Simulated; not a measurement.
# GdB2Ru3, r2SCAN: a self-consistent calculation at fixed positions

Program: an electronic-structure code (development build), plane waves with its own PAW datasets. The cell matches entry 4331424 of the Crystallography Open Database, at 0.998 times its volume per atom.

## Input

Lengths are in Å, energies in eV and positions fractional. Keys for the starting density, mixing and convergence are left out.

```yaml
crystal:
  lattice:
    - [5.490104, 0.0, 0.0]
    - [-2.745052, 4.754572, 0.0]
    - [0.0, 0.0, 3.022406]
  atoms:
    - { symbol: Gd, position: [0.0, 0.0, 0.0] }
    - { symbol: B, position: [0.3333, 0.6667, 0.0] }
    - { symbol: B, position: [0.6666, 0.3333, 0.0] }
    - { symbol: Ru, position: [0.5, 0.0, 0.5] }
    - { symbol: Ru, position: [0.5, 0.5, 0.5] }
    - { symbol: Ru, position: [0.0, 0.5, 0.5] }
kpoints:
  mp_grid: { grid: [4, 4, 6], shift: [0.0, 0.0, 0.0] }
magnetization:
  spin_polarized: false
scf:
  occupations: { method: gaussian, width: 0.1092 }
  lower_state_search: standard
hamiltonian:
  pseudopotentials: { kind: paw }
  xc: r2scan
basis:
  ecutwfc: 500
```

## Result

- Free energy: -27326.1551 eV per cell, -4554.3592 eV per atom (its zero depends on the PAW datasets)
- Energy extrapolated to zero smearing: -27326.1326 eV per cell
- Valence electrons: 72
- k-points at the start of the run: 52 (the crystal's symmetry wasn't imposed)
- Spin: not polarised

Electrons near each atom are the smooth valence density's integral over a sphere (radii in Å: Gd 1.40, B 1.15, Ru 1.40). The spheres may overlap, only waves up to 11 Å⁻¹ are summed, and the values aren't ionic charges.

| Atom | Electrons |
|---|---|
| Gd 1 | 15.94 |
| B 2 | 3.16 |
| B 3 | 3.16 |
| Ru 4 | 15.53 |
| Ru 5 | 15.53 |
| Ru 6 | 15.53 |

Long-wave Fourier components of the smooth valence density, as its integral over the cell times exp(-iG·r), in electrons:

| h k l | d, Å | Re | Im |
|---|---|---|---|
| 0 1 0 | 4.755 | -1.04 | 0.00 |
| 1 0 0 | 4.755 | -1.04 | 0.00 |
| 1 -1 0 | 4.755 | -1.04 | 0.00 |
| 0 0 1 | 3.022 | -15.8 | 0.00 |
| 1 1 0 | 2.745 | 3.00 | 0.00 |
| 1 -2 0 | 2.745 | 3.00 | 0.00 |
| 2 -1 0 | 2.745 | 3.00 | 0.00 |
| 0 1 1 | 2.551 | 16.1 | 0.00 |
| 0 1 -1 | 2.551 | 16.1 | 0.00 |
| 1 0 1 | 2.551 | 16.1 | 0.00 |
| 1 0 -1 | 2.551 | 16.1 | 0.00 |
| 1 -1 1 | 2.551 | 16.1 | 0.00 |
| 1 -1 -1 | 2.551 | 16.1 | 0.00 |
| 0 2 0 | 2.377 | 29.7 | 0.00 |

This state isn't known to be the ground state.
